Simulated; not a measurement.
# AgC, a composed functional: a self-consistent calculation at fixed positions

Program: an electronic-structure code (development build), plane waves with its own PAW datasets. The cell is a known structure type with other elements put in, then strained and with its atoms displaced. It was generated, and needn't be a real material.

## Input

Lengths are in Å, energies in eV and positions fractional. Keys for the starting density, mixing and convergence are left out.

```yaml
crystal:
  lattice:
    - [-0.001668, 2.284793, 2.28448]
    - [2.283737, -0.001461, 2.284273]
    - [2.284493, 2.285342, -0.002217]
  atoms:
    - { symbol: Ag, position: [0.029441, 0.039289, 0.960192] }
    - { symbol: C, position: [0.544, 0.466341, 0.469771] }
kpoints:
  mp_grid: { grid: [7, 7, 7], shift: [0.5, 0.5, 0.5] }
magnetization:
  spin_polarized: false
scf:
  occupations: { method: fermi_dirac }
  lower_state_search: "off"
hamiltonian:
  pseudopotentials: { kind: paw }
  xc:
    exchange: { pbe: { weight: 1.0, kappa: 1.008, mu: 0.2321 } }
    correlation: lyp
basis:
  ecutwfc: 420
```

## Result

- Free energy: -7848.2645 eV per cell, -3924.1323 eV per atom (its zero depends on the PAW datasets)
- Energy extrapolated to zero smearing: -7848.2464 eV per cell
- Valence electrons: 23
- k-points at the start of the run: 172
- Spin: not polarised

Electrons near each atom are the smooth valence density's integral over a sphere (radii in Å: Ag 1.40, C 1.06). The spheres may overlap, only waves up to 11 Å⁻¹ are summed, and the values aren't ionic charges.

| Atom | Electrons |
|---|---|
| Ag 1 | 18.34 |
| C 2 | 3.57 |

Long-wave Fourier components of the smooth valence density, as its integral over the cell times exp(-iG·r), in electrons:

| h k l | d, Å | Re | Im |
|---|---|---|---|
| 0 0 1 | 2.640 | 9.05 | 2.44 |
| 1 0 0 | 2.639 | 9.25 | -1.54 |
| 0 1 0 | 2.639 | 9.06 | -3.20 |
| 1 1 1 | 2.637 | 9.19 | -2.31 |
| 1 0 1 | 2.286 | 11.3 | 0.51 |
| 1 1 0 | 2.285 | 10.5 | -4.24 |
| 0 1 1 | 2.285 | 11.3 | 0.62 |
| 0 1 -1 | 1.617 | 5.76 | -2.79 |
| 1 0 -1 | 1.617 | 5.87 | -2.75 |
| 1 -1 0 | 1.616 | 6.38 | 0.08 |
| 1 1 2 | 1.616 | 6.42 | 0.58 |
| 2 1 1 | 1.615 | 6.06 | -2.19 |
| 1 2 1 | 1.615 | 5.88 | -2.24 |
| 1 1 -1 | 1.379 | 2.92 | -2.49 |

This state isn't known to be the ground state.
